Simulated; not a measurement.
# H2Hf, r2SCAN: a self-consistent calculation at fixed positions

Program: an electronic-structure code (development build), plane waves with its own PAW datasets. The cell is strained, with displaced atoms. It was generated, and needn't be a real material.

## Input

Lengths are in Å, energies in eV and positions fractional. Keys for the starting density, mixing and convergence are left out.

```yaml
crystal:
  lattice:
    - [-1.792764, 1.666022, 2.170656]
    - [1.753379, -1.736572, 2.19551]
    - [1.794563, 1.738371, -2.226921]
  atoms:
    - { symbol: H, position: [0.734559, 0.23809, 0.461591] }
    - { symbol: H, position: [0.21608, 0.736889, 0.498241] }
    - { symbol: Hf, position: [0.916795, 0.8836, 0.916913] }
kpoints:
  mp_grid: { grid: [7, 7, 7], shift: [0.0, 0.0, 0.5] }
magnetization:
  spin_polarized: false
scf:
  occupations: { method: cold, width: 0.0161 }
  lower_state_search: "off"
hamiltonian:
  pseudopotentials: { kind: paw }
  xc: r2scan
basis:
  ecutwfc: 500
```

## Result

- Free energy: -15766.1580 eV per cell, -5255.3860 eV per atom (its zero depends on the PAW datasets)
- Energy extrapolated to zero smearing: -15766.1580 eV per cell
- Valence electrons: 28
- k-points at the start of the run: 172
- Spin: not polarised

Electrons near each atom are the smooth valence density's integral over a sphere (radii in Å: H 0.66, Hf 1.40). The spheres may overlap, only waves up to 11 Å⁻¹ are summed, and the values aren't ionic charges.

| Atom | Electrons |
|---|---|
| H 1 | 0.76 |
| H 2 | 0.77 |
| Hf 3 | 24.16 |

Long-wave Fourier components of the smooth valence density, as its integral over the cell times exp(-iG·r), in electrons:

| h k l | d, Å | Re | Im |
|---|---|---|---|
| 1 0 -1 | 2.777 | 16.2 | -0.02 |
| 0 1 0 | 2.729 | 12.0 | 10.9 |
| 0 1 -1 | 2.727 | 16.0 | 3.36 |
| 1 0 0 | 2.642 | 13.7 | 7.90 |
| 0 0 1 | 2.457 | 11.8 | 7.34 |
| 1 -1 0 | 2.455 | 13.5 | -3.20 |
| 1 1 -1 | 2.182 | 8.90 | 8.86 |
| 1 -1 -1 | 1.774 | 8.53 | -6.91 |
| 1 -1 1 | 1.702 | 10.0 | 3.15 |
| 1 1 -2 | 1.661 | 9.94 | 1.97 |
| 0 2 -1 | 1.640 | 6.16 | 7.48 |
| 2 0 -1 | 1.622 | 8.53 | 4.67 |
| 1 1 0 | 1.603 | 3.44 | 8.60 |
| 1 0 -2 | 1.495 | 6.91 | -3.88 |

This state isn't known to be the ground state.
